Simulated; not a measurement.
# O6Pb2TeMg, a composed functional: a self-consistent calculation at fixed positions

Program: an electronic-structure code (development build), plane waves with its own PAW datasets. The cell matches entry 1008898 of the Crystallography Open Database, at 0.984 times its volume per atom.

## Input

Lengths are in Å, energies in eV and positions fractional. Keys for the starting density, mixing and convergence are left out.

```yaml
crystal:
  lattice:
    - [0.0, 3.977336, 3.977336]
    - [3.977336, 0.0, 3.977336]
    - [3.977336, 3.977336, 0.0]
  atoms:
    - { symbol: O, position: [0.7392, 0.2608, 0.2608] }
    - { symbol: O, position: [0.2608, 0.7392, 0.2608] }
    - { symbol: O, position: [0.2608, 0.7392, 0.7392] }
    - { symbol: O, position: [0.7392, 0.2608, 0.7392] }
    - { symbol: O, position: [0.2608, 0.2608, 0.7392] }
    - { symbol: O, position: [0.7392, 0.7392, 0.2608] }
    - { symbol: Pb, position: [0.25, 0.25, 0.25] }
    - { symbol: Pb, position: [0.75, 0.75, 0.75] }
    - { symbol: Te, position: [0.5, 0.5, 0.5] }
    - { symbol: Mg, position: [0.0, 0.0, 0.0] }
kpoints:
  mp_grid: { grid: [4, 4, 4], shift: [0.0, 0.0, 0.0] }
magnetization:
  spin_polarized: false
scf:
  occupations: { method: cold, width: 0.0345 }
  lower_state_search: "off"
hamiltonian:
  pseudopotentials: { kind: paw }
  xc:
    exchange: { pbe: { weight: 1.0, kappa: 1.158, mu: 0.1051 } }
    correlation: pbe
basis:
  ecutwfc: 420
```

## Result

- Free energy: -35546.9740 eV per cell, -3554.6974 eV per atom (its zero depends on the PAW datasets)
- Energy extrapolated to zero smearing: -35546.9740 eV per cell
- Valence electrons: 90
- k-points at the start of the run: 8
- Spin: not polarised

Electrons near each atom are the smooth valence density's integral over a sphere (radii in Å: O 0.95, Pb 1.40, Te 1.40, Mg 1.40). The spheres may overlap, only waves up to 11 Å⁻¹ are summed, and the values aren't ionic charges.

| Atom | Electrons |
|---|---|
| O 1 | 5.72 |
| O 2 | 5.72 |
| O 3 | 5.72 |
| O 4 | 5.72 |
| O 5 | 5.72 |
| O 6 | 5.72 |
| Pb 7 | 11.77 |
| Pb 8 | 11.77 |
| Te 9 | 15.66 |
| Mg 10 | 9.60 |

Long-wave Fourier components of the smooth valence density, as its integral over the cell times exp(-iG·r), in electrons:

| h k l | d, Å | Re | Im |
|---|---|---|---|
| 0 1 0 | 4.593 | -5.95 | 0.00 |
| 1 0 0 | 4.593 | -5.95 | 0.00 |
| 0 0 1 | 4.593 | -5.95 | 0.00 |
| 1 1 1 | 4.593 | -5.95 | 0.00 |
| 1 1 0 | 3.977 | 10.6 | 0.00 |
| 0 1 1 | 3.977 | 10.6 | 0.00 |
| 1 0 1 | 3.977 | 10.6 | 0.00 |
| 0 1 -1 | 2.812 | 20.9 | 0.00 |
| 1 0 -1 | 2.812 | 20.9 | 0.00 |
| 1 -1 0 | 2.812 | 20.9 | 0.00 |
| 1 2 1 | 2.812 | 20.9 | 0.00 |
| 2 1 1 | 2.812 | 20.9 | 0.00 |
| 1 1 2 | 2.812 | 20.9 | 0.00 |
| 0 2 1 | 2.398 | -0.57 | 0.00 |

This state isn't known to be the ground state.
